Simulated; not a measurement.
# Zn2P2CaBeTe, a composed functional: a self-consistent calculation at fixed positions

Program: an electronic-structure code (development build), plane waves with its own PAW datasets. The cell is a stack of two films. It was generated, and needn't be a real material.

## Input

Lengths are in Å, energies in eV and positions fractional. Keys for the starting density, mixing and convergence are left out.

```yaml
crystal:
  lattice:
    - [6.232081, 0.021039, 0.140512]
    - [-0.013524, -4.024959, 0.024885]
    - [0.141305, -0.038932, 6.295521]
  atoms:
    - { symbol: Zn, position: [0.227103, 0.953888, 0.330551] }
    - { symbol: Zn, position: [0.974515, 0.500092, 0.548789] }
    - { symbol: P, position: [0.850913, 0.03578, 0.303626] }
    - { symbol: P, position: [0.347345, 0.503383, 0.504082] }
    - { symbol: Ca, position: [0.627976, 0.501966, 0.100065] }
    - { symbol: Be, position: [0.307036, 0.31139, 0.845553] }
    - { symbol: Te, position: [0.532413, 0.870766, 0.807027] }
kpoints:
  mp_grid: { grid: [3, 5, 3], shift: [0.0, 0.0, 0.0] }
magnetization:
  spin_polarized: false
scf:
  occupations: { method: fermi_dirac, width: 0.1349 }
  lower_state_search: "off"
hamiltonian:
  pseudopotentials: { kind: paw }
  xc: { exchange: pbe, correlation: none }
basis:
  ecutwfc: 420
```

## Result

- Free energy: -16823.7918 eV per cell, -2403.3988 eV per atom (its zero depends on the PAW datasets)
- Energy extrapolated to zero smearing: -16823.6943 eV per cell
- Valence electrons: 62
- k-points at the start of the run: 23
- Spin: not polarised

Electrons near each atom are the smooth valence density's integral over a sphere (radii in Å: Zn 1.40, P 1.39, Ca 1.40, Be 1.31, Te 1.40). The spheres may overlap, only waves up to 11 Å⁻¹ are summed, and the values aren't ionic charges.

| Atom | Electrons |
|---|---|
| Zn 1 | 11.35 |
| Zn 2 | 11.14 |
| P 3 | 4.43 |
| P 4 | 4.67 |
| Ca 5 | 8.77 |
| Be 6 | 1.79 |
| Te 7 | 14.34 |

Long-wave Fourier components of the smooth valence density, as its integral over the cell times exp(-iG·r), in electrons:

| h k l | d, Å | Re | Im |
|---|---|---|---|
| 0 0 1 | 6.290 | -8.44 | -0.75 |
| 1 0 0 | 6.227 | -7.56 | -1.51 |
| 1 0 1 | 4.529 | -22.4 | 0.80 |
| 1 0 -1 | 4.329 | -12.3 | 18.0 |
| 0 1 0 | 4.025 | 0.34 | 9.77 |
| 0 1 1 | 3.410 | -1.46 | -0.98 |
| 1 -1 0 | 3.391 | -8.31 | -1.79 |
| 0 1 -1 | 3.371 | 8.05 | 3.52 |
| 1 1 0 | 3.369 | -6.74 | -16.0 |
| 0 0 2 | 3.145 | -2.80 | 4.96 |
| 2 0 0 | 3.114 | 6.99 | -5.30 |
| 1 1 1 | 3.014 | 2.00 | -18.7 |
| 1 -1 1 | 3.003 | -6.11 | -5.69 |
| 1 -1 -1 | 2.968 | 24.2 | 11.4 |

This state isn't known to be the ground state.
